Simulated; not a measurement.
# CaSm, a composed functional: a self-consistent calculation at fixed positions

Program: an electronic-structure code (development build), plane waves with its own PAW datasets. The cell is a known structure type with other elements put in, at an estimated volume. It was generated, and needn't be a real material.

## Input

Lengths are in Å, energies in eV and positions fractional. Keys for the starting density, mixing and convergence are left out.

```yaml
crystal:
  lattice:
    - [3.903714, 0.0, 0.0]
    - [0.0, 3.903714, 0.0]
    - [0.0, 0.0, 3.903714]
  atoms:
    - { symbol: Ca, position: [0.0, 0.0, 0.0] }
    - { symbol: Sm, position: [0.5, 0.5, 0.5], spin: 5.0 }
kpoints:
  mp_grid: { grid: [5, 5, 5], shift: [0, 0, 0] }
magnetization:
  spin_polarized: true
scf:
  occupations: { method: fermi_dirac, width: 0.0251 }
hamiltonian:
  pseudopotentials: { kind: paw }
  xc:
    exchange: pbe
    correlation: pbe
    exx: { coeff: 0.445, omega: 0.137 }
basis:
  ecutwfc: 420
```

## Result

- Free energy: -10065.5989 eV per cell, -5032.7995 eV per atom (its zero depends on the PAW datasets)
- Energy extrapolated to zero smearing: -10065.5985 eV per cell
- Valence electrons: 26
- k-points at the start of the run: 10
- Spin: collinear
- Total spin moment of the cell: about 7.8 μB

Electrons near each atom are the smooth valence density's integral over a sphere (radii in Å: Ca 1.40, Sm 1.40). The spheres may overlap, only waves up to 11 Å⁻¹ are summed, and the values aren't ionic charges. The spin moments are the program's own, from other spheres that don't overlap.

| Atom | Electrons | Spin moment, μB |
|---|---|---|
| Ca 1 | 8.51 | 0.37 |
| Sm 2 | 13.96 | 6.36 |

Long-wave Fourier components of the smooth valence density, as its integral over the cell times exp(-iG·r), in electrons:

| h k l | d, Å | Re | Im |
|---|---|---|---|
| 0 0 1 | 3.904 | -4.14 | 0.00 |
| 0 1 0 | 3.904 | -4.13 | 0.00 |
| 1 0 0 | 3.904 | -4.14 | 0.00 |
| 0 1 1 | 2.760 | 13.3 | 0.00 |
| 0 1 -1 | 2.760 | 13.3 | 0.00 |
| 1 0 1 | 2.760 | 13.3 | 0.00 |
| 1 0 -1 | 2.760 | 13.3 | 0.00 |
| 1 1 0 | 2.760 | 13.3 | 0.00 |
| 1 -1 0 | 2.760 | 13.3 | 0.00 |
| 1 1 1 | 2.254 | -2.23 | 0.00 |
| 1 1 -1 | 2.254 | -2.23 | 0.00 |
| 1 -1 1 | 2.254 | -2.23 | 0.00 |
| 1 -1 -1 | 2.254 | -2.23 | 0.00 |
| 0 0 2 | 1.952 | 8.67 | 0.00 |

A later search on this cell and these settings reached a state 53 meV per atom lower, so the state above isn't the ground state. An open f shell has many self-consistent states, and a run often ends in a higher one.
